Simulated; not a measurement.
# P2F2I2, PBE: a self-consistent calculation at fixed positions

Program: an electronic-structure code (development build), plane waves with its own PAW datasets. The cell is a known structure type with other elements put in, at an estimated volume. It was generated, and needn't be a real material.

## Input

Lengths are in Å, energies in eV and positions fractional. Keys for the starting density, mixing and convergence are left out.

```yaml
crystal:
  lattice:
    - [4.14086, 0.0, 0.0]
    - [0.0, 4.14086, 0.0]
    - [0.0, 0.0, 7.299658]
  atoms:
    - { symbol: P, position: [0.0, 0.5, 0.208] }
    - { symbol: P, position: [0.5, 0.0, 0.792] }
    - { symbol: F, position: [0.0, 0.5, 0.65] }
    - { symbol: F, position: [0.5, 0.0, 0.35] }
    - { symbol: I, position: [0.0, 0.0, 0.0] }
    - { symbol: I, position: [0.5, 0.5, 0.0] }
kpoints:
  mp_grid: { grid: [4, 4, 3], shift: [0.5, 0.5, 0.0] }
magnetization:
  spin_polarized: false
scf:
  occupations: { method: cold, width: 0.018 }
  lower_state_search: "off"
hamiltonian:
  pseudopotentials: { kind: paw }
  xc: pbe
basis:
  ecutwfc: 420
```

## Result

- Free energy: -18142.2938 eV per cell, -3023.7156 eV per atom (its zero depends on the PAW datasets)
- Energy extrapolated to zero smearing: -18142.2931 eV per cell
- Valence electrons: 58
- k-points at the start of the run: 6
- Spin: not polarised

Electrons near each atom are the smooth valence density's integral over a sphere (radii in Å: P 1.39, F 0.96, I 1.40). The spheres may overlap, only waves up to 11 Å⁻¹ are summed, and the values aren't ionic charges.

| Atom | Electrons |
|---|---|
| P 1 | 4.29 |
| P 2 | 4.29 |
| F 3 | 6.54 |
| F 4 | 6.54 |
| I 5 | 15.35 |
| I 6 | 15.35 |

Long-wave Fourier components of the smooth valence density, as its integral over the cell times exp(-iG·r), in electrons:

| h k l | d, Å | Re | Im |
|---|---|---|---|
| 0 0 1 | 7.300 | 24.4 | 0.00 |
| 0 0 2 | 3.650 | 15.6 | 0.00 |
| 0 1 1 | 3.602 | 0.00 | -5.33 |
| 0 1 -1 | 3.602 | 0.00 | 5.33 |
| 1 0 1 | 3.602 | 0.00 | 5.33 |
| 1 0 -1 | 3.602 | 0.00 | -5.33 |
| 1 1 0 | 2.928 | 5.70 | 0.00 |
| 1 -1 0 | 2.928 | 5.70 | 0.00 |
| 0 1 2 | 2.738 | 0.00 | 11.5 |
| 0 1 -2 | 2.738 | 0.00 | -11.5 |
| 1 0 2 | 2.738 | 0.00 | -11.5 |
| 1 0 -2 | 2.738 | 0.00 | 11.5 |
| 1 1 1 | 2.718 | 23.6 | 0.00 |
| 1 1 -1 | 2.718 | 23.6 | 0.00 |

This state isn't known to be the ground state.
